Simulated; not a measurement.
# W2Rh6, PBE: a self-consistent calculation at fixed positions

Program: an electronic-structure code (development build), plane waves with its own PAW datasets. The cell is a slab in vacuum. It was generated, and needn't be a real material.

## Input

Lengths are in Å, energies in eV and positions fractional. Keys for the starting density, mixing and convergence are left out.

```yaml
crystal:
  lattice:
    - [4.331846, 0.0, 0.0]
    - [-0.146549, -5.334946, 0.0]
    - [0.0, 0.0, 20.04722521]
  atoms:
    - { symbol: W, position: [0.216239, 0.989358, 0.54005144] }
    - { symbol: W, position: [0.744047, 0.511881, 0.458787] }
    - { symbol: Rh, position: [0.228557, 0.742866, 0.42399883] }
    - { symbol: Rh, position: [0.685335, 0.016886, 0.46232877] }
    - { symbol: Rh, position: [0.214737, 0.245144, 0.42858391] }
    - { symbol: Rh, position: [0.747784, 0.78261, 0.56840304] }
    - { symbol: Rh, position: [0.192444, 0.483701, 0.55134317] }
    - { symbol: Rh, position: [0.744946, 0.234392, 0.57600117] }
kpoints:
  mp_grid: { grid: [4, 4, 1], shift: [0.5, 0.0, 0.0] }
magnetization:
  spin_polarized: false
scf:
  occupations: { method: fermi_dirac }
hamiltonian:
  pseudopotentials: { kind: paw }
  xc: pbe
efield:
  axis: 3
  dipole_correction: true
basis:
  ecutwfc: 420
```

## Result

- Free energy: -59180.8354 eV per cell, -7397.6044 eV per atom (its zero depends on the PAW datasets)
- Energy extrapolated to zero smearing: -59180.6736 eV per cell
- Valence electrons: 130
- k-points at the start of the run: 8
- Spin: not polarised

Electrons near each atom are the smooth valence density's integral over a sphere (radii in Å: W 1.40, Rh 1.40). The spheres may overlap, only waves up to 11 Å⁻¹ are summed, and the values aren't ionic charges.

| Atom | Electrons |
|---|---|
| W 1 | 12.71 |
| W 2 | 12.47 |
| Rh 3 | 16.41 |
| Rh 4 | 16.70 |
| Rh 5 | 16.45 |
| Rh 6 | 16.72 |
| Rh 7 | 16.49 |
| Rh 8 | 16.57 |

Long-wave Fourier components of the smooth valence density, as the integral over the cell of the density times exp(-iG·r), in electrons:

| h k l | d, Å | Re | Im |
|---|---|---|---|
| 0 0 1 | 20.047 | -119 | 1.00 |
| 0 0 2 | 10.024 | 89.7 | -1.79 |
| 0 0 3 | 6.682 | -49.7 | 2.21 |
| 0 1 0 | 5.335 | 4.17 | -1.69 |
| 0 1 1 | 5.155 | -2.89 | 1.03 |
| 0 1 -1 | 5.155 | -5.28 | 1.91 |
| 0 0 4 | 5.012 | 9.06 | -2.15 |
| 0 1 2 | 4.709 | 2.19 | 0.13 |
| 0 1 -2 | 4.709 | 5.54 | -1.94 |
| 1 0 0 | 4.330 | 5.36 | 0.40 |
| 1 0 1 | 4.233 | -16.2 | 0.27 |
| 1 0 -1 | 4.233 | 6.75 | -1.74 |
| 0 1 3 | 4.169 | -2.50 | -1.67 |
| 0 1 -3 | 4.169 | -4.65 | 2.03 |

This state isn't known to be the ground state.
